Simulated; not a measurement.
# ZnI2, LDA: a self-consistent calculation at fixed positions

Program: an electronic-structure code (development build), plane waves with its own PAW datasets. The cell is strained, with displaced atoms. It was generated, and needn't be a real material.

## Input

Lengths are in Å, energies in eV and positions fractional. Keys for the starting density, mixing and convergence are left out.

```yaml
crystal:
  lattice:
    - [4.306606, 0.017471, 0.019368]
    - [-2.138173, 3.683745, -0.041885]
    - [-2.115601, 1.159391, 7.171707]
  atoms:
    - { symbol: Zn, position: [0.124381, 0.955036, 0.944534] }
    - { symbol: I, position: [0.259491, 0.785862, 0.710162] }
    - { symbol: I, position: [0.817476, 0.25685, 0.264033] }
kpoints:
  mp_grid: { grid: [5, 5, 3], shift: [0.5, 0.5, 0.5] }
magnetization:
  spin_polarized: false
scf:
  occupations: { method: fermi_dirac }
  lower_state_search: "off"
hamiltonian:
  pseudopotentials: { kind: paw }
  xc: lda
basis:
  ecutwfc: 420
```

## Result

- Free energy: -17957.9614 eV per cell, -5985.9871 eV per atom (its zero depends on the PAW datasets)
- Energy extrapolated to zero smearing: -17957.9593 eV per cell
- Valence electrons: 46
- k-points at the start of the run: 38
- Spin: not polarised

Electrons near each atom are the smooth valence density's integral over a sphere (radii in Å: Zn 1.40, I 1.40). The spheres may overlap, only waves up to 11 Å⁻¹ are summed, and the values aren't ionic charges.

| Atom | Electrons |
|---|---|
| Zn 1 | 10.94 |
| I 2 | 15.08 |
| I 3 | 15.00 |

Long-wave Fourier components of the smooth valence density, as the integral over the cell of the density times exp(-iG·r), in electrons:

| h k l | d, Å | Re | Im |
|---|---|---|---|
| 0 0 1 | 7.191 | 5.22 | 3.23 |
| 1 0 0 | 3.678 | 10.6 | -7.45 |
| 0 1 0 | 3.650 | 10.9 | 2.25 |
| 1 -1 -1 | 3.643 | -1.05 | -8.51 |
| 0 0 2 | 3.595 | -14.8 | 2.33 |
| 1 0 -1 | 3.529 | -17.9 | -0.95 |
| 1 -1 0 | 3.523 | -17.6 | -5.60 |
| 0 1 1 | 3.474 | -15.3 | 6.55 |
| 0 1 -1 | 3.072 | 27.9 | -4.79 |
| 1 0 1 | 3.068 | 26.7 | -6.66 |
| 1 -1 -2 | 3.031 | 17.9 | -13.6 |
| 1 -1 1 | 2.835 | 14.2 | -5.56 |
| 1 0 -2 | 2.825 | 3.33 | -9.14 |
| 0 1 2 | 2.781 | 8.93 | 6.76 |

This state isn't known to be the ground state.
